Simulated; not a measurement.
# Ba2Ni2Ge2F2, LDA with spin-orbit coupling: a self-consistent calculation at fixed positions

Program: an electronic-structure code (development build), plane waves with its own PAW datasets. The cell is a known structure type with other elements put in, at an estimated volume. It was generated, and needn't be a real material.

## Input

Lengths are in Å, energies in eV and positions fractional. Keys for the starting density, mixing and convergence are left out.

```yaml
crystal:
  lattice:
    - [4.091009, 0.0, 0.0]
    - [0.0, 4.091009, 0.0]
    - [0.0, 0.0, 9.308774]
  atoms:
    - { symbol: Ba, position: [0.25, 0.25, 0.33177] }
    - { symbol: Ba, position: [0.75, 0.75, 0.66823] }
    - { symbol: Ni, position: [0.25, 0.75, 0.0], spin: 2, spin_axis: [0.0, 0.0, 1.0] }
    - { symbol: Ni, position: [0.75, 0.25, 0.0], spin: 2, spin_axis: [0.0, 0.0, 1.0] }
    - { symbol: Ge, position: [0.75, 0.75, 0.1491] }
    - { symbol: Ge, position: [0.25, 0.25, 0.8509] }
    - { symbol: F, position: [0.25, 0.75, 0.5] }
    - { symbol: F, position: [0.75, 0.25, 0.5] }
kpoints:
  mp_grid: { grid: [5, 5, 2], shift: [0.5, 0.5, 0.0] }
magnetization:
  noncollinear: true
  spin_orbit: true
scf:
  occupations: { method: fermi_dirac }
hamiltonian:
  pseudopotentials: { kind: paw_fr }
  xc: lda
basis:
  ecutwfc: 420
```

## Result

- Free energy: -33142.7500 eV per cell, -4142.8437 eV per atom (its zero depends on the PAW datasets)
- Energy extrapolated to zero smearing: -33142.6969 eV per cell
- Valence electrons: 98
- k-points at the start of the run: 12
- Spin: spinor wavefunctions, with every site's spin moment under 0.01 μB

Electrons near each atom are the smooth valence density's integral over a sphere (radii in Å: Ba 1.40, Ni 1.38, Ge 1.40, F 0.96). The spheres may overlap, only waves up to 11 Å⁻¹ are summed, and the values aren't ionic charges.

| Atom | Electrons |
|---|---|
| Ba 1 | 7.43 |
| Ba 2 | 7.43 |
| Ni 3 | 17.52 |
| Ni 4 | 17.52 |
| Ge 5 | 12.97 |
| Ge 6 | 12.97 |
| F 7 | 6.70 |
| F 8 | 6.70 |

Long-wave Fourier components of the smooth valence density, as its integral over the cell times exp(-iG·r), in electrons:

| h k l | d, Å | Re | Im |
|---|---|---|---|
| 0 0 1 | 9.309 | 28.4 | 0.00 |
| 0 0 2 | 4.654 | 31.2 | 0.00 |
| 0 1 1 | 3.745 | 9.03 | 0.00 |
| 0 1 -1 | 3.745 | -9.03 | 0.00 |
| 1 0 1 | 3.745 | 9.03 | 0.00 |
| 1 0 -1 | 3.745 | -9.03 | 0.00 |
| 0 0 3 | 3.103 | 4.88 | 0.00 |
| 0 1 2 | 3.073 | 24.8 | 0.00 |
| 0 1 -2 | 3.073 | -24.8 | 0.00 |
| 1 0 2 | 3.073 | 24.8 | 0.00 |
| 1 0 -2 | 3.073 | -24.8 | 0.00 |
| 1 1 0 | 2.893 | 12.1 | 0.00 |
| 1 -1 0 | 2.893 | -12.1 | 0.00 |
| 1 1 1 | 2.763 | 7.56 | 0.00 |

This state isn't known to be the ground state.
